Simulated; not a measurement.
# F4Cu4O4H4Re, a composed functional +U: a self-consistent calculation at fixed positions

Program: an electronic-structure code (development build), plane waves with its own PAW datasets. The cell is a crystal's, with a point defect. It was generated, and needn't be a real material.

## Input

Lengths are in Å, energies in eV and positions fractional. Keys for the starting density, mixing and convergence are left out.

```yaml
crystal:
  lattice:
    - [5.55784, 0.006667, 0.003599]
    - [0.008019, 6.70175, -0.002605]
    - [-2.066899, -0.004392, 4.912755]
  atoms:
    - { symbol: F, position: [0.352185, 0.379776, 0.719068] }
    - { symbol: F, position: [0.131274, 0.882565, 0.242546] }
    - { symbol: F, position: [0.616951, 0.592999, 0.243966] }
    - { symbol: F, position: [0.86957, 0.114747, 0.734894] }
    - { symbol: Cu, position: [0.251005, 0.130035, 0.965643], spin: 1.0 }
    - { symbol: Cu, position: [0.251443, 0.615457, 0.987466], spin: 1.0 }
    - { symbol: Cu, position: [0.729213, 0.890014, 0.034611], spin: 1.0 }
    - { symbol: Cu, position: [0.744515, 0.366333, 0.967216], spin: 1.0 }
    - { symbol: O, position: [0.121475, 0.378668, 0.157653] }
    - { symbol: O, position: [0.339117, 0.86533, 0.816118] }
    - { symbol: O, position: [0.834063, 0.634544, 0.813431] }
    - { symbol: O, position: [0.669006, 0.144097, 0.18585] }
    - { symbol: H, position: [0.238547, 0.370605, 0.407069] }
    - { symbol: H, position: [0.273556, 0.874904, 0.618365] }
    - { symbol: H, position: [0.835716, 0.627535, 0.623734] }
    - { symbol: H, position: [0.695687, 0.114621, 0.364208] }
    - { symbol: Re, position: [0.12166, 0.166979, 0.470473], spin: 2.0 }
kpoints:
  mp_grid: { grid: [4, 3, 4], shift: [0.5, 0.0, 0.5] }
magnetization:
  spin_polarized: true
scf:
  occupations: { method: cold, width: 0.0217 }
hamiltonian:
  pseudopotentials: { kind: paw }
  xc: { exchange: { rpw86: 0.59, slater: 0.41 }, correlation: pbe }
  hubbard: { projectors: atomic, sites: [{ species: Re, l: d, u_eff: 3.85 }] }
basis:
  ecutwfc: 420
```

## Result

- Free energy: -42679.4379 eV per cell, -2510.5552 eV per atom (its zero depends on the PAW datasets)
- Energy extrapolated to zero smearing: -42679.4379 eV per cell
- Valence electrons: 147
- k-points at the start of the run: 24
- Spin: collinear
- Total spin moment of the cell: about 1.0 μB

Electrons near each atom are the smooth valence density's integral over a sphere (radii in Å: F 0.96, Cu 1.40, O 0.95, H 0.66, Re 1.40). The spheres may overlap, only waves up to 11 Å⁻¹ are summed, and the values aren't ionic charges. The spin moments are the program's own, from other spheres that don't overlap.

| Atom | Electrons | Spin moment, μB |
|---|---|---|
| F 1 | 6.72 | 0.00 |
| F 2 | 6.65 | 0.02 |
| F 3 | 6.63 | -0.04 |
| F 4 | 6.66 | 0.01 |
| Cu 5 | 18.71 | -0.13 |
| Cu 6 | 18.51 | -0.42 |
| Cu 7 | 18.51 | -0.38 |
| Cu 8 | 18.65 | -0.39 |
| O 9 | 5.67 | -0.05 |
| O 10 | 5.81 | -0.03 |
| O 11 | 5.70 | -0.08 |
| O 12 | 5.90 | -0.01 |
| H 13 | 0.79 | 0.00 |
| H 14 | 1.04 | 0.00 |
| H 15 | 0.93 | 0.00 |
| H 16 | 1.18 | 0.00 |
| Re 17 | 13.65 | 0.80 |

Eigenvalues of the Hubbard occupation matrices (spin up; spin down):

- Re 17 5d: 0.45 0.95 0.96 0.98 0.98; 0.17 0.23 0.23 0.39 0.95

Long-wave Fourier components of the smooth valence density, as its integral over the cell times exp(-iG·r), in electrons:

| h k l | d, Å | Re | Im |
|---|---|---|---|
| 0 1 0 | 6.702 | 6.10 | -14.9 |
| 1 0 0 | 5.124 | 6.78 | -8.18 |
| 0 0 1 | 4.914 | 60.9 | 2.96 |
| 1 0 -1 | 4.529 | -14.3 | 8.30 |
| 1 1 0 | 4.074 | 2.77 | -9.34 |
| 1 -1 0 | 4.067 | 11.3 | 6.53 |
| 0 1 -1 | 3.964 | -10.2 | 10.7 |
| 0 1 1 | 3.961 | 0.47 | 3.85 |
| 1 1 -1 | 3.757 | -2.77 | 8.41 |
| 1 -1 -1 | 3.749 | -19.9 | 3.35 |
| 0 2 0 | 3.351 | -0.72 | -7.59 |
| 1 0 1 | 3.012 | -2.86 | 5.20 |
| 1 2 0 | 2.807 | -33.1 | -2.40 |
| 1 -2 0 | 2.802 | 26.3 | 9.12 |

This state isn't known to be the ground state.
